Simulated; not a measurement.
# H2KGa2, a composed functional: a self-consistent calculation at fixed positions

Program: an electronic-structure code (development build), plane waves with its own PAW datasets. The cell is a crystal's, with a point defect. It was generated, and needn't be a real material.

## Input

Lengths are in Å, energies in eV and positions fractional. Keys for the starting density, mixing and convergence are left out.

```yaml
crystal:
  lattice:
    - [2.186951, 3.813256, -0.011784]
    - [-2.227583, 3.836715, -0.009523]
    - [-0.002446, -0.013308, 4.800305]
  atoms:
    - { symbol: H, position: [0.34291, 0.323574, 0.129071] }
    - { symbol: H, position: [0.649611, 0.675941, 0.886366] }
    - { symbol: K, position: [0.005043, 0.997641, 0.000673] }
    - { symbol: Ga, position: [0.33881, 0.32797, 0.465727] }
    - { symbol: Ga, position: [0.670048, 0.656433, 0.528728] }
kpoints:
  mp_grid: { grid: [5, 5, 4], shift: [0.5, 0.0, 0.0] }
magnetization:
  spin_polarized: false
scf:
  occupations: { method: fermi_dirac }
  lower_state_search: "off"
hamiltonian:
  pseudopotentials: { kind: paw }
  xc: { exchange: r2scan, correlation: pbesol }
basis:
  ecutwfc: 500
```

## Result

- Free energy: -9169.3951 eV per cell, -1833.8790 eV per atom (its zero depends on the PAW datasets)
- Energy extrapolated to zero smearing: -9169.3750 eV per cell
- Valence electrons: 37
- k-points at the start of the run: 51
- Spin: not polarised

Electrons near each atom are the smooth valence density's integral over a sphere (radii in Å: H 0.66, K 1.40, Ga 1.40). The spheres may overlap, only waves up to 11 Å⁻¹ are summed, and the values aren't ionic charges.

| Atom | Electrons |
|---|---|
| H 1 | 0.70 |
| H 2 | 0.67 |
| K 3 | 7.89 |
| Ga 4 | 12.21 |
| Ga 5 | 12.13 |

Long-wave Fourier components of the smooth valence density, as its integral over the cell times exp(-iG·r), in electrons:

| h k l | d, Å | Re | Im |
|---|---|---|---|
| 0 0 1 | 4.800 | -13.4 | -0.46 |
| 0 1 0 | 3.841 | -5.19 | -0.43 |
| 1 1 0 | 3.825 | -4.58 | -0.33 |
| 1 0 0 | 3.806 | -5.24 | 0.07 |
| 0 1 -1 | 3.002 | 17.7 | 0.51 |
| 1 1 -1 | 2.999 | 9.03 | -0.15 |
| 0 1 1 | 2.996 | 9.67 | 0.53 |
| 1 0 -1 | 2.988 | 17.3 | -0.66 |
| 1 1 1 | 2.983 | 17.1 | 0.33 |
| 1 0 1 | 2.977 | 9.42 | -0.20 |
| 0 0 2 | 2.400 | 18.7 | 0.47 |
| 1 2 0 | 2.218 | 19.6 | 1.07 |
| 1 -1 0 | 2.207 | 19.5 | -1.28 |
| 2 1 0 | 2.198 | 19.4 | -0.21 |

This state isn't known to be the ground state.
